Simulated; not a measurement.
# Tb2C2O8, a composed functional +U: a self-consistent calculation at fixed positions

Program: an electronic-structure code (development build), plane waves with its own PAW datasets. The cell is a known structure type with other elements put in, then strained and with its atoms displaced. It was generated, and needn't be a real material.

## Input

Lengths are in Å, energies in eV and positions fractional. Keys for the starting density, mixing and convergence are left out.

```yaml
crystal:
  lattice:
    - [-3.536206, 3.526009, 3.087591]
    - [3.530253, -3.547694, 3.105513]
    - [3.536372, 3.547861, -3.112294]
  atoms:
    - { symbol: Tb, position: [0.958655, 0.982248, 0.957795], spin: 6.0 }
    - { symbol: Tb, position: [0.729746, 0.23562, 0.533084], spin: 6.0 }
    - { symbol: C, position: [0.481613, 0.492464, 0.982261] }
    - { symbol: C, position: [0.278543, 0.776875, 0.505756] }
    - { symbol: O, position: [0.504502, 0.376153, 0.201778] }
    - { symbol: O, position: [0.051016, 0.396436, 0.297765] }
    - { symbol: O, position: [0.137098, 0.320035, 0.841444] }
    - { symbol: O, position: [0.11193, 0.781216, 0.702992] }
    - { symbol: O, position: [0.288601, 0.958298, 0.323996] }
    - { symbol: O, position: [0.723487, 0.507607, 0.865448] }
    - { symbol: O, position: [0.637441, 0.919271, 0.664642] }
    - { symbol: O, position: [0.60872, 0.824574, 0.141991] }
kpoints:
  mp_grid: { grid: [4, 4, 4], shift: [0.5, 0.5, 0.0] }
magnetization:
  spin_polarized: true
scf:
  occupations: { method: fermi_dirac }
hamiltonian:
  pseudopotentials: { kind: paw }
  xc: { exchange: r2scan, correlation: pbe }
  hubbard:
    sites:
      - { species: Tb, l: f, u_eff: 3.01 }
      - { species: O, l: p, u_eff: 6.72 }
    projectors: all-electron-ortho-atomic
basis:
  ecutwfc: 500
```

## Result

- Free energy: -24933.6211 eV per cell, -2077.8018 eV per atom (its zero depends on the PAW datasets)
- Energy extrapolated to zero smearing: -24933.6210 eV per cell
- Valence electrons: 94
- k-points at the start of the run: 32
- Spin: collinear
- Total spin moment of the cell: about 14.0 μB

Electrons near each atom are the smooth valence density's integral over a sphere (radii in Å: Tb 1.40, C 1.06, O 0.95). The spheres may overlap, only waves up to 11 Å⁻¹ are summed, and the values aren't ionic charges. The spin moments are the program's own, from other spheres that don't overlap.

| Atom | Electrons | Spin moment, μB |
|---|---|---|
| Tb 1 | 16.86 | 5.80 |
| Tb 2 | 16.86 | 5.84 |
| C 3 | 3.62 | -0.05 |
| C 4 | 3.27 | -0.05 |
| O 5 | 5.47 | 0.73 |
| O 6 | 5.40 | 0.83 |
| O 7 | 5.80 | -0.01 |
| O 8 | 5.63 | -0.02 |
| O 9 | 5.71 | 0.01 |
| O 10 | 5.72 | 0.02 |
| O 11 | 5.85 | -0.01 |
| O 12 | 5.72 | 0.03 |

Long-wave Fourier components of the smooth valence density, as its integral over the cell times exp(-iG·r), in electrons:

| h k l | d, Å | Re | Im |
|---|---|---|---|
| 0 0 1 | 5.000 | 3.12 | 6.87 |
| 1 -1 0 | 4.999 | -1.33 | 3.27 |
| 0 1 -1 | 4.676 | 3.55 | 6.16 |
| 1 0 -1 | 4.662 | 18.1 | -14.0 |
| 0 1 0 | 4.653 | 11.5 | -7.50 |
| 1 0 0 | 4.644 | 6.59 | 13.8 |
| 1 -1 1 | 3.537 | 35.4 | 4.34 |
| 1 -1 -1 | 3.533 | 35.9 | 2.55 |
| 1 1 -1 | 3.096 | 3.38 | -6.66 |
| 0 1 -2 | 2.825 | 4.57 | -3.36 |
| 1 -2 1 | 2.823 | 3.36 | 9.13 |
| 1 0 -2 | 2.821 | -4.80 | 0.00 |
| 1 -2 0 | 2.817 | 1.27 | -1.10 |
| 2 -1 -1 | 2.814 | 1.92 | 1.16 |

This state isn't known to be the ground state. An open f shell has many self-consistent states, and a run often ends in a higher one.
